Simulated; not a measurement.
# Pt2Tl4Ca2Al4, r2SCAN: a self-consistent calculation at fixed positions

Program: an electronic-structure code (development build), plane waves with its own PAW datasets. The cell is a stack of two films. It was generated, and needn't be a real material.

## Input

Lengths are in Å, energies in eV and positions fractional. Keys for the starting density, mixing and convergence are left out.

```yaml
crystal:
  lattice:
    - [5.794151, -0.094159, 0.159256]
    - [-2.815494, -4.63224, 0.008469]
    - [0.295089, -0.188403, 10.637777]
  atoms:
    - { symbol: Pt, position: [0.068042, 0.686058, 0.319843] }
    - { symbol: Pt, position: [0.67187, 0.748029, 0.295926] }
    - { symbol: Tl, position: [0.255641, 0.459141, 0.061661] }
    - { symbol: Tl, position: [0.087209, 0.159978, 0.377793] }
    - { symbol: Tl, position: [0.971014, 0.873831, 0.070695] }
    - { symbol: Tl, position: [0.616072, 0.218153, 0.230053] }
    - { symbol: Ca, position: [0.549856, 0.369911, 0.71437] }
    - { symbol: Ca, position: [0.269917, 0.789938, 0.602388] }
    - { symbol: Al, position: [0.098636, 0.408828, 0.862377] }
    - { symbol: Al, position: [0.901674, 0.044123, 0.641878] }
    - { symbol: Al, position: [0.554058, 0.840641, 0.854129] }
    - { symbol: Al, position: [0.085746, 0.914998, 0.873306] }
kpoints:
  mp_grid: { grid: [4, 4, 2], shift: [0.5, 0.5, 0.5] }
magnetization:
  spin_polarized: false
scf:
  occupations: { method: fermi_dirac }
  lower_state_search: "off"
hamiltonian:
  pseudopotentials: { kind: paw }
  xc: r2scan
basis:
  ecutwfc: 500
```

## Result

- Free energy: -76708.8360 eV per cell, -6392.4030 eV per atom (its zero depends on the PAW datasets)
- Energy extrapolated to zero smearing: -76708.7486 eV per cell
- Valence electrons: 120
- k-points at the start of the run: 16
- Spin: not polarised

Electrons near each atom are the smooth valence density's integral over a sphere (radii in Å: Pt 1.40, Tl 1.40, Ca 1.40, Al 1.40). The spheres may overlap, only waves up to 11 Å⁻¹ are summed, and the values aren't ionic charges.

| Atom | Electrons |
|---|---|
| Pt 1 | 17.04 |
| Pt 2 | 17.08 |
| Tl 3 | 11.50 |
| Tl 4 | 11.47 |
| Tl 5 | 11.60 |
| Tl 6 | 11.32 |
| Ca 7 | 8.51 |
| Ca 8 | 8.44 |
| Al 9 | 2.37 |
| Al 10 | 1.96 |
| Al 11 | 2.08 |
| Al 12 | 2.55 |

Long-wave Fourier components of the smooth valence density, as its integral over the cell times exp(-iG·r), in electrons:

| h k l | d, Å | Re | Im |
|---|---|---|---|
| 0 0 1 | 10.621 | -3.18 | -39.9 |
| 0 0 2 | 5.310 | -24.5 | 5.26 |
| 1 0 0 | 4.992 | 11.6 | -5.44 |
| 1 -1 0 | 4.850 | 10.7 | -5.70 |
| 0 1 0 | 4.675 | -2.19 | 17.2 |
| 1 0 1 | 4.636 | 9.19 | -13.7 |
| 1 -1 1 | 4.458 | 8.55 | -1.82 |
| 1 0 -1 | 4.408 | -8.97 | 13.4 |
| 1 -1 -1 | 4.367 | 6.90 | 10.2 |
| 0 1 1 | 4.336 | 8.84 | -6.31 |
| 0 1 -1 | 4.225 | -16.8 | -2.91 |
| 1 0 2 | 3.763 | 9.55 | -8.85 |
| 1 -1 2 | 3.631 | 1.92 | 17.9 |
| 0 1 2 | 3.572 | -0.93 | -1.35 |

This state isn't known to be the ground state.
